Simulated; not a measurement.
# Se4Er2Rb2, PBE +U: a self-consistent calculation at fixed positions

Program: an electronic-structure code (development build), plane waves with its own PAW datasets. The cell matches entry 4318777 of the Crystallography Open Database, at 1.043 times its volume per atom.

## Input

Lengths are in Å, energies in eV and positions fractional. Keys for the starting density, mixing and convergence are left out.

```yaml
crystal:
  lattice:
    - [2.10653123, -1.21620092, 15.9404288]
    - [-2.10653123, 1.21621106, 7.9702144]
    - [2.10653123, 3.64862305, 0.0]
  atoms:
    - { symbol: Se, position: [0.2322, 0.2322, 0.0] }
    - { symbol: Se, position: [0.7322, 0.2322, 0.5] }
    - { symbol: Se, position: [0.2678, 0.7678, 0.5] }
    - { symbol: Se, position: [0.7678, 0.7678, 0.0] }
    - { symbol: Er, position: [0.0, 0.5, 0.5], spin: 3.0 }
    - { symbol: Er, position: [0.5, 0.5, 0.0], spin: -3.0 }
    - { symbol: Rb, position: [0.0, 0.0, 0.0] }
    - { symbol: Rb, position: [0.5, 0.0, 0.5] }
kpoints:
  mp_grid: { grid: [3, 5, 4], shift: [0.0, 0.5, 0.5] }
magnetization:
  spin_polarized: true
scf:
  occupations: { method: fermi_dirac }
hamiltonian:
  pseudopotentials: { kind: paw }
  xc: pbe
  hubbard:
    projectors: all-electron-ortho-atomic
    sites: [{ species: Er, l: f, u_eff: 7.08 }]
basis:
  ecutwfc: 420
```

## Result

- Free energy: -52597.6647 eV per cell, -6574.7081 eV per atom (its zero depends on the PAW datasets)
- Energy extrapolated to zero smearing: -52597.6647 eV per cell
- Valence electrons: 126
- k-points at the start of the run: 16
- Spin: collinear
- Total spin moment of the cell: about 0.0 μB

Electrons near each atom are the smooth valence density's integral over a sphere (radii in Å: Se 1.40, Er 1.40, Rb 1.40). The spheres may overlap, only waves up to 11 Å⁻¹ are summed, and the values aren't ionic charges. The spin moments are the program's own, from other spheres that don't overlap.

| Atom | Electrons | Spin moment, μB |
|---|---|---|
| Se 1 | 15.10 | 0.00 |
| Se 2 | 15.10 | 0.00 |
| Se 3 | 15.10 | 0.00 |
| Se 4 | 15.10 | 0.00 |
| Er 5 | 19.68 | 3.00 |
| Er 6 | 19.68 | -3.00 |
| Rb 7 | 7.43 | 0.00 |
| Rb 8 | 7.43 | 0.00 |

Long-wave Fourier components of the smooth valence density, as its integral over the cell times exp(-iG·r), in electrons:

| h k l | d, Å | Re | Im |
|---|---|---|---|
| 2 1 0 | 7.970 | -44.9 | 0.00 |
| 4 2 0 | 3.985 | 4.27 | 0.00 |
| 1 0 1 | 3.607 | -16.0 | 0.00 |
| 1 0 -1 | 3.607 | -16.0 | 0.00 |
| 0 1 0 | 3.607 | -16.1 | 0.00 |
| 1 1 -1 | 3.490 | -5.59 | 0.00 |
| 1 1 1 | 3.490 | -5.59 | 0.00 |
| 2 0 0 | 3.490 | -5.59 | 0.00 |
| 3 1 -1 | 3.114 | 78.5 | 0.00 |
| 3 1 1 | 3.114 | 78.5 | 0.00 |
| 2 2 0 | 3.114 | 78.5 | 0.00 |
| 3 2 1 | 2.901 | 2.65 | 0.00 |
| 3 2 -1 | 2.901 | 2.65 | 0.00 |
| 4 1 0 | 2.901 | 2.65 | 0.00 |

This state isn't known to be the ground state. An open f shell has many self-consistent states, and a run often ends in a higher one.
